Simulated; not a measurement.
# C8Pr4, PBE: a self-consistent calculation at fixed positions

Program: an electronic-structure code (development build), plane waves with its own PAW datasets. The cell is a known structure type with other elements put in, at an estimated volume. It was generated, and needn't be a real material.

## Input

Lengths are in Å, energies in eV and positions fractional. Keys for the starting density, mixing and convergence are left out.

```yaml
crystal:
  lattice:
    - [3.52106306, 2.2329805, 0.0]
    - [7.04212613, -4.46596101, 0.0]
    - [2.27357139, 0.0, -7.33566651]
  atoms:
    - { symbol: C, position: [0.443, 0.0565, 0.939] }
    - { symbol: C, position: [0.443, 0.5565, 0.939] }
    - { symbol: C, position: [0.887, 0.2785, 0.561] }
    - { symbol: C, position: [0.887, 0.7785, 0.561] }
    - { symbol: C, position: [0.557, 0.4435, 0.061] }
    - { symbol: C, position: [0.557, 0.9435, 0.061] }
    - { symbol: C, position: [0.113, 0.2215, 0.439] }
    - { symbol: C, position: [0.113, 0.7215, 0.439] }
    - { symbol: Pr, position: [0.1833, 0.40835, 0.75] }
    - { symbol: Pr, position: [0.1833, 0.90835, 0.75] }
    - { symbol: Pr, position: [0.8167, 0.09165, 0.25] }
    - { symbol: Pr, position: [0.8167, 0.59165, 0.25] }
kpoints:
  mp_grid: { grid: [5, 3, 3], shift: [0.5, 0.0, 0.0] }
magnetization:
  spin_polarized: true
scf:
  occupations: { method: fermi_dirac }
hamiltonian:
  pseudopotentials: { kind: paw }
  xc: pbe
basis:
  ecutwfc: 420
```

## Result

- Free energy: -29744.0916 eV per cell, -2478.6743 eV per atom (its zero depends on the PAW datasets)
- Energy extrapolated to zero smearing: -29743.7757 eV per cell
- Valence electrons: 84
- k-points at the start of the run: 23
- Spin: collinear
- Total spin moment of the cell: about 10.2 μB

Electrons near each atom are the smooth valence density's integral over a sphere (radii in Å: C 1.06, Pr 1.40). The spheres may overlap, only waves up to 11 Å⁻¹ are summed, and the values aren't ionic charges. The spin moments are the program's own, from other spheres that don't overlap.

| Atom | Electrons | Spin moment, μB |
|---|---|---|
| C 1 | 4.42 | 0.00 |
| C 2 | 4.42 | 0.00 |
| C 3 | 4.42 | 0.00 |
| C 4 | 4.42 | 0.00 |
| C 5 | 4.42 | 0.00 |
| C 6 | 4.42 | 0.00 |
| C 7 | 4.42 | 0.00 |
| C 8 | 4.42 | 0.00 |
| Pr 9 | 10.34 | 2.27 |
| Pr 10 | 10.34 | 2.27 |
| Pr 11 | 10.34 | 2.27 |
| Pr 12 | 10.34 | 2.27 |

Long-wave Fourier components of the smooth valence density, as its integral over the cell times exp(-iG·r), in electrons:

| h k l | d, Å | Re | Im |
|---|---|---|---|
| 0 2 0 | 3.721 | 9.58 | 0.00 |
| 1 0 0 | 3.721 | 9.58 | 0.00 |
| 0 0 2 | 3.668 | -12.5 | 0.00 |
| 0 2 1 | 3.562 | -6.62 | 0.00 |
| 1 0 1 | 3.562 | 6.62 | 0.00 |
| 1 2 0 | 3.363 | 5.86 | 0.00 |
| 0 2 -1 | 3.119 | 36.1 | 0.00 |
| 1 0 -1 | 3.119 | -36.1 | 0.00 |
| 1 2 2 | 2.952 | -39.7 | 0.00 |
| 0 2 2 | 2.856 | -3.06 | 0.00 |
| 1 0 2 | 2.856 | -3.06 | 0.00 |
| 0 2 -2 | 2.421 | -12.7 | 0.00 |
| 1 0 -2 | 2.421 | -12.7 | 0.00 |
| 1 -2 0 | 2.233 | -14.8 | 0.00 |

This state isn't known to be the ground state. An open f shell has many self-consistent states, and a run often ends in a higher one.
